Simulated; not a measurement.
# VF3K, HSE06: a self-consistent calculation at fixed positions

Program: an electronic-structure code (development build), plane waves with its own PAW datasets. The cell matches entry 4344527 of the Crystallography Open Database, at 1.017 times its volume per atom.

## Input

Lengths are in Å, energies in eV and positions fractional. Keys for the starting density, mixing and convergence are left out.

```yaml
crystal:
  lattice:
    - [4.153691, 0.0, 0.0]
    - [0.0, 4.153691, 0.0]
    - [0.0, 0.0, 4.153691]
  atoms:
    - { symbol: V, position: [0.5, 0.5, 0.5], spin: 2.0 }
    - { symbol: F, position: [0.5, 0.5, 0.0] }
    - { symbol: F, position: [0.0, 0.5, 0.5] }
    - { symbol: F, position: [0.5, 0.0, 0.5] }
    - { symbol: K, position: [0.0, 0.0, 0.0] }
kpoints:
  mp_grid: { grid: [4, 4, 4], shift: [0, 0, 0] }
magnetization:
  spin_polarized: true
scf:
  occupations: { method: fermi_dirac }
hamiltonian:
  pseudopotentials: { kind: paw }
  xc: hse06
basis:
  ecutwfc: 420
```

## Result

- Free energy: -6880.9832 eV per cell, -1376.1966 eV per atom (its zero depends on the PAW datasets)
- Energy extrapolated to zero smearing: -6880.9832 eV per cell
- Valence electrons: 43
- k-points at the start of the run: 10
- Spin: collinear
- Total spin moment of the cell: about 3.0 μB

Electrons near each atom are the smooth valence density's integral over a sphere (radii in Å: V 1.40, F 0.96, K 1.40). The spheres may overlap, only waves up to 11 Å⁻¹ are summed, and the values aren't ionic charges. The spin moments are the program's own, from other spheres that don't overlap.

| Atom | Electrons | Spin moment, μB |
|---|---|---|
| V 1 | 12.27 | 2.28 |
| F 2 | 6.77 | 0.03 |
| F 3 | 6.77 | 0.03 |
| F 4 | 6.77 | 0.03 |
| K 5 | 7.82 | 0.00 |

Long-wave Fourier components of the smooth valence density, as its integral over the cell times exp(-iG·r), in electrons:

| h k l | d, Å | Re | Im |
|---|---|---|---|
| 0 0 1 | 4.154 | -9.88 | 0.00 |
| 0 1 0 | 4.154 | -9.88 | 0.00 |
| 1 0 0 | 4.154 | -9.88 | 0.00 |
| 0 1 1 | 2.937 | 7.73 | 0.00 |
| 0 1 -1 | 2.937 | 7.73 | 0.00 |
| 1 0 1 | 2.937 | 7.73 | 0.00 |
| 1 0 -1 | 2.937 | 7.73 | 0.00 |
| 1 1 0 | 2.937 | 7.73 | 0.00 |
| 1 -1 0 | 2.937 | 7.73 | 0.00 |
| 1 1 1 | 2.398 | 11.2 | 0.00 |
| 1 1 -1 | 2.398 | 11.2 | 0.00 |
| 1 -1 1 | 2.398 | 11.2 | 0.00 |
| 1 -1 -1 | 2.398 | 11.2 | 0.00 |
| 0 0 2 | 2.077 | 21.8 | 0.00 |

This state isn't known to be the ground state. A hybrid can settle in a wrong state on a partly filled d or f shell, so these values are doubtful.
